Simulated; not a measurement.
# Se8Ni4Cu4, a composed functional: a self-consistent calculation at fixed positions

Program: an electronic-structure code (development build), plane waves with its own PAW datasets. The cell is a known structure type with other elements put in, then strained and with its atoms displaced. It was generated, and needn't be a real material.

## Input

Lengths are in Å, energies in eV and positions fractional. Keys for the starting density, mixing and convergence are left out.

```yaml
crystal:
  lattice:
    - [6.502461, -0.158693, 0.12992]
    - [-0.176567, 7.114864, -0.039054]
    - [-0.769952, -0.014677, 6.665644]
  atoms:
    - { symbol: Se, position: [0.577194, 0.287552, 0.990052] }
    - { symbol: Se, position: [0.391557, 0.774875, 0.47939] }
    - { symbol: Se, position: [0.428979, 0.727371, 0.0022] }
    - { symbol: Se, position: [0.592312, 0.202967, 0.503464] }
    - { symbol: Ni, position: [0.32454, 0.059985, 0.202411] }
    - { symbol: Ni, position: [0.693459, 0.553753, 0.299016] }
    - { symbol: Ni, position: [0.689068, 0.947803, 0.81003] }
    - { symbol: Ni, position: [0.31605, 0.459083, 0.704473] }
    - { symbol: Se, position: [0.094376, 0.38195, 0.287424] }
    - { symbol: Se, position: [0.898124, 0.895009, 0.2339] }
    - { symbol: Se, position: [0.908784, 0.609284, 0.715474] }
    - { symbol: Se, position: [0.100727, 0.091613, 0.762001] }
    - { symbol: Cu, position: [0.088722, 0.657541, 0.062254] }
    - { symbol: Cu, position: [0.949525, 0.166981, 0.445255] }
    - { symbol: Cu, position: [0.924215, 0.328492, 0.946274] }
    - { symbol: Cu, position: [0.055834, 0.850547, 0.539499] }
kpoints:
  mp_grid: { grid: [3, 3, 3], shift: [0.5, 0.5, 0.5] }
magnetization:
  spin_polarized: false
scf:
  occupations: { method: fermi_dirac, width: 0.0748 }
  lower_state_search: "off"
hamiltonian:
  pseudopotentials: { kind: paw }
  xc: { exchange: r2scan, correlation: pbe }
basis:
  ecutwfc: 500
```

## Result

- Free energy: -93716.9930 eV per cell, -5857.3121 eV per atom (its zero depends on the PAW datasets)
- Energy extrapolated to zero smearing: -93716.8500 eV per cell
- Valence electrons: 276
- k-points at the start of the run: 14
- Spin: not polarised

Electrons near each atom are the smooth valence density's integral over a sphere (radii in Å: Se 1.40, Ni 1.38, Cu 1.40). The spheres may overlap, only waves up to 11 Å⁻¹ are summed, and the values aren't ionic charges.

| Atom | Electrons |
|---|---|
| Se 1 | 14.90 |
| Se 2 | 14.86 |
| Se 3 | 14.90 |
| Se 4 | 14.86 |
| Ni 5 | 17.00 |
| Ni 6 | 16.93 |
| Ni 7 | 16.97 |
| Ni 8 | 16.95 |
| Se 9 | 15.26 |
| Se 10 | 15.13 |
| Se 11 | 15.05 |
| Se 12 | 15.12 |
| Cu 13 | 18.59 |
| Cu 14 | 19.08 |
| Cu 15 | 18.62 |
| Cu 16 | 19.07 |

Long-wave Fourier components of the smooth valence density, as its integral over the cell times exp(-iG·r), in electrons:

| h k l | d, Å | Re | Im |
|---|---|---|---|
| 0 1 0 | 7.108 | 3.42 | -0.24 |
| 0 0 1 | 6.679 | -3.34 | -3.60 |
| 1 0 0 | 6.468 | 36.2 | -1.68 |
| 1 -1 0 | 4.908 | -11.6 | 2.46 |
| 0 1 -1 | 4.891 | -21.5 | 0.11 |
| 1 0 -1 | 4.885 | -7.37 | 3.21 |
| 0 1 1 | 4.845 | -17.7 | -0.47 |
| 1 1 0 | 4.669 | 14.9 | -0.50 |
| 1 0 1 | 4.440 | -11.3 | 1.65 |
| 1 -1 -1 | 4.085 | -3.07 | 1.50 |
| 1 1 -1 | 3.969 | 4.17 | -2.68 |
| 1 -1 1 | 3.837 | -44.5 | 4.47 |
| 1 1 1 | 3.699 | -45.0 | 4.54 |
| 0 2 0 | 3.554 | -13.3 | -3.03 |

This state isn't known to be the ground state.
